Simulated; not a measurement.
# Ir4Pr3ErGe4, PBE: a self-consistent calculation at fixed positions

Program: an electronic-structure code (development build), plane waves with its own PAW datasets. The cell is a crystal's, with a point defect. It was generated, and needn't be a real material.

## Input

Lengths are in Å, energies in eV and positions fractional. Keys for the starting density, mixing and convergence are left out.

```yaml
crystal:
  lattice:
    - [7.502251, 0.029539, -0.09942]
    - [0.017761, 4.405311, -0.005773]
    - [-0.095298, -0.009203, 7.031442]
  atoms:
    - { symbol: Ir, position: [0.618424, 0.213898, 0.419647] }
    - { symbol: Ir, position: [0.849392, 0.755852, 0.952184] }
    - { symbol: Ir, position: [0.151303, 0.219481, 0.074379] }
    - { symbol: Ir, position: [0.347307, 0.758238, 0.550476] }
    - { symbol: Pr, position: [0.992633, 0.260229, 0.665758] }
    - { symbol: Er, position: [0.532385, 0.759647, 0.167541] }
    - { symbol: Pr, position: [0.508083, 0.284792, 0.81978] }
    - { symbol: Pr, position: [0.006116, 0.771689, 0.3329] }
    - { symbol: Ge, position: [0.307566, 0.226159, 0.413877] }
    - { symbol: Ge, position: [0.182657, 0.730219, 0.879637] }
    - { symbol: Ge, position: [0.77099, 0.299285, 0.124553] }
    - { symbol: Ge, position: [0.700996, 0.731404, 0.591109] }
kpoints:
  mp_grid: { grid: [3, 4, 3], shift: [0.0, 0.0, 0.0] }
magnetization:
  spin_polarized: false
scf:
  occupations: { method: fermi_dirac }
  lower_state_search: "off"
hamiltonian:
  pseudopotentials: { kind: paw }
  xc: pbe
basis:
  ecutwfc: 420
```

## Result

- Free energy: -97817.4244 eV per cell, -8151.4520 eV per atom (its zero depends on the PAW datasets)
- Energy extrapolated to zero smearing: -97816.6172 eV per cell
- Valence electrons: 185
- k-points at the start of the run: 19
- Spin: not polarised

Electrons near each atom are the smooth valence density's integral over a sphere (radii in Å: Ir 1.40, Pr 1.40, Er 1.40, Ge 1.40). The spheres may overlap, only waves up to 11 Å⁻¹ are summed, and the values aren't ionic charges.

| Atom | Electrons |
|---|---|
| Ir 1 | 16.23 |
| Ir 2 | 16.01 |
| Ir 3 | 15.92 |
| Ir 4 | 16.15 |
| Pr 5 | 10.56 |
| Er 6 | 20.23 |
| Pr 7 | 10.53 |
| Pr 8 | 10.61 |
| Ge 9 | 13.63 |
| Ge 10 | 13.16 |
| Ge 11 | 13.37 |
| Ge 12 | 13.22 |

Long-wave Fourier components of the smooth valence density, as its integral over the cell times exp(-iG·r), in electrons:

| h k l | d, Å | Re | Im |
|---|---|---|---|
| 1 0 0 | 7.500 | -12.4 | 3.77 |
| 0 0 1 | 7.029 | 0.63 | -12.5 |
| 1 0 -1 | 5.199 | 15.1 | -5.20 |
| 1 0 1 | 5.062 | 26.5 | 16.8 |
| 0 1 0 | 4.405 | 1.90 | 10.4 |
| 1 1 0 | 3.812 | -5.01 | -8.43 |
| 1 -1 0 | 3.785 | 3.46 | -1.46 |
| 2 0 0 | 3.750 | -8.46 | -12.3 |
| 0 1 -1 | 3.737 | 6.21 | 11.3 |
| 0 1 1 | 3.729 | -15.4 | -0.19 |
| 0 0 2 | 3.515 | 22.1 | -8.75 |
| 1 1 -1 | 3.373 | 9.22 | -9.38 |
| 1 -1 -1 | 3.349 | 1.58 | 3.40 |
| 2 0 -1 | 3.346 | 9.38 | -1.58 |

This state isn't known to be the ground state.
